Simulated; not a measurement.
# ErMn2Si2, a composed functional: a self-consistent calculation at fixed positions

Program: an electronic-structure code (development build), plane waves with its own PAW datasets. The cell is a known structure type with other elements put in, at an estimated volume. It was generated, and needn't be a real material.

## Input

Lengths are in Å, energies in eV and positions fractional. Keys for the starting density, mixing and convergence are left out.

```yaml
crystal:
  lattice:
    - [0.0, 3.96855651, 0.0]
    - [3.96855651, 0.0, 0.0]
    - [1.98427826, 1.98427826, -5.22712675]
  atoms:
    - { symbol: Er, position: [0.0, 0.0, 0.0] }
    - { symbol: Mn, position: [0.75, 0.25, 0.5] }
    - { symbol: Mn, position: [0.25, 0.75, 0.5] }
    - { symbol: Si, position: [0.38, 0.38, 0.24] }
    - { symbol: Si, position: [0.62, 0.62, 0.76] }
kpoints:
  mp_grid: { grid: [5, 5, 4], shift: [0.0, 0.0, 0.0] }
magnetization:
  spin_polarized: false
scf:
  occupations: { method: fermi_dirac }
  lower_state_search: "off"
hamiltonian:
  pseudopotentials: { kind: paw }
  xc: { exchange: { slater: 0.87, rpw86: 0.13 }, correlation: lda }
basis:
  ecutwfc: 420
```

## Result

- Free energy: -20853.8390 eV per cell, -4170.7678 eV per atom (its zero depends on the PAW datasets)
- Energy extrapolated to zero smearing: -20853.4596 eV per cell
- Valence electrons: 60
- k-points at the start of the run: 33
- Spin: not polarised

Electrons near each atom are the smooth valence density's integral over a sphere (radii in Å: Er 1.40, Mn 1.40, Si 1.40). The spheres may overlap, only waves up to 11 Å⁻¹ are summed, and the values aren't ionic charges.

| Atom | Electrons |
|---|---|
| Er 1 | 20.00 |
| Mn 2 | 14.72 |
| Mn 3 | 14.72 |
| Si 4 | 3.68 |
| Si 5 | 3.68 |

Long-wave Fourier components of the smooth valence density, as its integral over the cell times exp(-iG·r), in electrons:

| h k l | d, Å | Re | Im |
|---|---|---|---|
| 0 0 1 | 5.227 | -7.33 | 0.00 |
| 0 1 1 | 3.710 | 13.8 | 0.00 |
| 1 0 1 | 3.710 | 13.8 | 0.00 |
| 0 1 0 | 3.710 | 13.8 | 0.00 |
| 1 0 0 | 3.710 | 13.8 | 0.00 |
| 1 1 1 | 2.806 | -4.26 | 0.00 |
| 1 -1 0 | 2.806 | -4.26 | 0.00 |
| 0 1 2 | 2.619 | 14.1 | 0.00 |
| 0 1 -1 | 2.619 | 14.1 | 0.00 |
| 1 0 2 | 2.619 | 14.1 | 0.00 |
| 1 0 -1 | 2.619 | 14.1 | 0.00 |
| 0 0 2 | 2.614 | 30.6 | 0.00 |
| 1 1 0 | 2.472 | 30.7 | 0.00 |
| 1 1 2 | 2.472 | 30.7 | 0.00 |

This state isn't known to be the ground state.
